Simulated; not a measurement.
# K3GaF6, PBEsol: a self-consistent calculation at fixed positions

Program: an electronic-structure code (development build), plane waves with its own PAW datasets. The cell is strained, with displaced atoms. It was generated, and needn't be a real material.

## Input

Lengths are in Å, energies in eV and positions fractional. Keys for the starting density, mixing and convergence are left out.

```yaml
crystal:
  lattice:
    - [0.068917, 4.303775, 4.331436]
    - [4.232846, -0.01996, 4.420313]
    - [4.185806, 4.345611, 0.02708]
  atoms:
    - { symbol: K, position: [0.248834, 0.258534, 0.236728] }
    - { symbol: K, position: [0.741015, 0.749159, 0.751992] }
    - { symbol: K, position: [0.993871, 0.007643, 0.00118] }
    - { symbol: Ga, position: [0.499185, 0.515672, 0.492828] }
    - { symbol: F, position: [0.718225, 0.281677, 0.296438] }
    - { symbol: F, position: [0.293239, 0.707646, 0.303029] }
    - { symbol: F, position: [0.304985, 0.702522, 0.716242] }
    - { symbol: F, position: [0.723014, 0.293907, 0.707276] }
    - { symbol: F, position: [0.297964, 0.287864, 0.717382] }
    - { symbol: F, position: [0.707182, 0.721831, 0.30058] }
kpoints:
  mp_grid: { grid: [4, 4, 4], shift: [0.0, 0.5, 0.0] }
magnetization:
  spin_polarized: false
scf:
  occupations: { method: fermi_dirac }
  lower_state_search: "off"
hamiltonian:
  pseudopotentials: { kind: paw }
  xc: pbesol
basis:
  ecutwfc: 420
```

## Result

- Free energy: -13104.2207 eV per cell, -1310.4221 eV per atom (its zero depends on the PAW datasets)
- Energy extrapolated to zero smearing: -13104.2207 eV per cell
- Valence electrons: 82
- k-points at the start of the run: 32
- Spin: not polarised

Electrons near each atom are the smooth valence density's integral over a sphere (radii in Å: K 1.40, Ga 1.40, F 0.96). The spheres may overlap, only waves up to 11 Å⁻¹ are summed, and the values aren't ionic charges.

| Atom | Electrons |
|---|---|
| K 1 | 7.81 |
| K 2 | 7.80 |
| K 3 | 7.96 |
| Ga 4 | 14.84 |
| F 5 | 6.76 |
| F 6 | 6.80 |
| F 7 | 6.81 |
| F 8 | 6.73 |
| F 9 | 6.73 |
| F 10 | 6.75 |

Long-wave Fourier components of the smooth valence density, as its integral over the cell times exp(-iG·r), in electrons:

| h k l | d, Å | Re | Im |
|---|---|---|---|
| 0 1 0 | 5.011 | -13.7 | 0.61 |
| 1 1 1 | 4.982 | -12.9 | 1.21 |
| 0 0 1 | 4.937 | -13.7 | -0.02 |
| 1 0 0 | 4.875 | -14.2 | 0.69 |
| 1 1 0 | 4.361 | 18.2 | -1.62 |
| 1 0 1 | 4.334 | 18.3 | -1.61 |
| 0 1 1 | 4.174 | 18.0 | -2.72 |
| 0 1 -1 | 3.096 | 16.2 | -1.64 |
| 1 2 1 | 3.057 | 15.5 | -1.01 |
| 2 1 1 | 3.052 | 15.9 | 1.52 |
| 1 1 2 | 3.015 | 15.9 | 1.04 |
| 1 -1 0 | 2.998 | 15.8 | 3.72 |
| 1 0 -1 | 2.975 | 16.0 | -0.43 |
| 1 2 0 | 2.647 | -1.95 | 0.98 |

This state isn't known to be the ground state.
